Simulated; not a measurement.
# AmO2, LDA +U with spin-orbit coupling: a self-consistent calculation at fixed positions

Program: an electronic-structure code (development build), plane waves with its own PAW datasets. The cell is a known structure type with other elements put in, at an estimated volume, with no exact symmetry. It was generated, and needn't be a real material.

## Input

Lengths are in Å, energies in eV and positions fractional. Keys for the starting density, mixing and convergence are left out.

```yaml
crystal:
  lattice:
    - [0.0, 2.69310134, 2.69310134]
    - [2.69310134, 0.0, 2.69310134]
    - [2.69310134, 2.69310134, 0.0]
  atoms:
    - { symbol: Am, position: [0.001230169, 0.987428387, 0.01922719] }
    - { symbol: O, position: [0.231405012, 0.259793419, 0.256794529] }
    - { symbol: O, position: [0.76262794, 0.752962547, 0.731627078] }
kpoints:
  mp_grid: { grid: [6, 6, 6], shift: [0.0, 0.0, 0.0] }
magnetization:
  noncollinear: true
  spin_orbit: true
scf:
  occupations: { method: fermi_dirac }
hamiltonian:
  pseudopotentials: { kind: paw_fr }
  xc: lda
  hubbard:
    projectors: all-electron-ortho-atomic
    sites: [{ species: Am, l: f, u_eff: 3.47 }]
basis:
  ecutwfc: 420
```

## Result

- Free energy: -16423.3136 eV per cell, -5474.4379 eV per atom (its zero depends on the PAW datasets)
- Energy extrapolated to zero smearing: -16423.2595 eV per cell
- Valence electrons: 29
- k-points at the start of the run: 112
- Spin: spinor wavefunctions, with every site's spin moment under 0.01 μB

Electrons near each atom are the smooth valence density's integral over a sphere (radii in Å: Am 1.40, O 0.95). The spheres may overlap, only waves up to 11 Å⁻¹ are summed, and the values aren't ionic charges.

| Atom | Electrons |
|---|---|
| Am 1 | 14.35 |
| O 2 | 5.69 |
| O 3 | 5.69 |

Eigenvalues of the Hubbard occupation matrices (spin and orbital together):

- Am 1 5f: 0.05 0.05 0.05 0.05 0.05 0.05 0.10 0.10 0.70 0.70 0.98 0.98 0.99 0.99

Long-wave Fourier components of the smooth valence density, as the integral over the cell of the density times exp(-iG·r), in electrons:

| h k l | d, Å | Re | Im |
|---|---|---|---|
| 0 0 1 | 3.110 | 8.05 | -1.08 |
| 0 1 0 | 3.110 | 8.62 | 0.70 |
| 1 0 0 | 3.110 | 9.75 | -0.05 |
| 1 1 1 | 3.110 | 8.86 | -0.43 |
| 0 1 1 | 2.693 | -0.89 | -0.28 |
| 1 0 1 | 2.693 | -0.97 | -1.42 |
| 1 1 0 | 2.693 | -0.92 | 0.71 |
| 0 1 -1 | 1.904 | 9.56 | 0.37 |
| 1 0 -1 | 1.904 | 9.55 | 0.35 |
| 1 1 2 | 1.904 | 9.59 | -0.39 |
| 1 -1 0 | 1.904 | 9.60 | -0.02 |
| 1 2 1 | 1.904 | 9.66 | -0.02 |
| 2 1 1 | 1.904 | 9.62 | -0.04 |
| 0 1 2 | 1.624 | 3.39 | -0.40 |

A later search on this cell and these settings reached a state 461 meV per atom lower, so the state above isn't the ground state. An open f shell has many self-consistent states, and a run often ends in a higher one.
